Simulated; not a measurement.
# Ir6B6Ca3, PBE: a self-consistent calculation at fixed positions

Program: an electronic-structure code (development build), plane waves with its own PAW datasets. The cell is a known structure type with other elements put in, then strained and with its atoms displaced. It was generated, and needn't be a real material.

## Input

Lengths are in Å, energies in eV and positions fractional. Keys for the starting density, mixing and convergence are left out.

```yaml
crystal:
  lattice:
    - [5.876668, -0.037462, 0.004304]
    - [-2.970777, 5.082779, -0.030237]
    - [0.004578, -0.034496, 6.303344]
  atoms:
    - { symbol: Ir, position: [0.156304, 0.993608, 0.153792] }
    - { symbol: Ir, position: [0.979848, 0.130129, 0.833973] }
    - { symbol: Ir, position: [0.856678, 0.879258, 0.504203] }
    - { symbol: Ir, position: [0.516271, 0.004819, 0.667227] }
    - { symbol: Ir, position: [0.014959, 0.520894, 0.335023] }
    - { symbol: Ir, position: [0.504479, 0.486909, 0.98744] }
    - { symbol: B, position: [0.2528, 0.894001, 0.46513] }
    - { symbol: B, position: [0.129986, 0.353841, 0.129769] }
    - { symbol: B, position: [0.697395, 0.764541, 0.769574] }
    - { symbol: B, position: [0.880687, 0.234713, 0.533209] }
    - { symbol: B, position: [0.266403, 0.075209, 0.877075] }
    - { symbol: B, position: [0.759485, 0.660623, 0.209443] }
    - { symbol: Ca, position: [0.624031, 0.018739, 0.158659] }
    - { symbol: Ca, position: [0.994571, 0.613112, 0.84191] }
    - { symbol: Ca, position: [0.349612, 0.375802, 0.510872] }
kpoints:
  mp_grid: { grid: [4, 4, 3], shift: [0.0, 0.5, 0.5] }
magnetization:
  spin_polarized: false
scf:
  occupations: { method: fermi_dirac }
  lower_state_search: "off"
hamiltonian:
  pseudopotentials: { kind: paw }
  xc: pbe
basis:
  ecutwfc: 420
```

## Result

- Free energy: -77998.0978 eV per cell, -5199.8732 eV per atom (its zero depends on the PAW datasets)
- Energy extrapolated to zero smearing: -77998.0020 eV per cell
- Valence electrons: 150
- k-points at the start of the run: 24
- Spin: not polarised

Electrons near each atom are the smooth valence density's integral over a sphere (radii in Å: Ir 1.40, B 1.15, Ca 1.40). The spheres may overlap, only waves up to 11 Å⁻¹ are summed, and the values aren't ionic charges.

| Atom | Electrons |
|---|---|
| Ir 1 | 16.80 |
| Ir 2 | 17.05 |
| Ir 3 | 16.89 |
| Ir 4 | 16.64 |
| Ir 5 | 16.70 |
| Ir 6 | 16.60 |
| B 7 | 3.54 |
| B 8 | 3.37 |
| B 9 | 3.85 |
| B 10 | 3.67 |
| B 11 | 3.94 |
| B 12 | 3.37 |
| Ca 13 | 8.84 |
| Ca 14 | 8.94 |
| Ca 15 | 8.87 |

Long-wave Fourier components of the smooth valence density, as the integral over the cell of the density times exp(-iG·r), in electrons:

| h k l | d, Å | Re | Im |
|---|---|---|---|
| 0 0 1 | 6.303 | 1.26 | 2.82 |
| 1 -1 0 | 5.111 | 13.4 | 0.88 |
| 0 1 0 | 5.064 | 17.6 | -0.59 |
| 1 0 0 | 5.055 | 16.2 | 0.78 |
| 1 -1 1 | 3.983 | 0.12 | -2.39 |
| 0 1 -1 | 3.969 | -10.9 | -17.8 |
| 1 -1 -1 | 3.957 | 21.6 | -9.48 |
| 1 0 -1 | 3.952 | 2.69 | 1.84 |
| 1 0 1 | 3.935 | -13.6 | -15.8 |
| 0 1 1 | 3.926 | -0.15 | 2.39 |
| 0 0 2 | 3.151 | 2.66 | -0.66 |
| 1 -2 0 | 2.943 | -10.7 | 6.44 |
| 2 -1 0 | 2.938 | -12.6 | -2.26 |
| 1 1 0 | 2.911 | -8.40 | 8.34 |

This state isn't known to be the ground state.
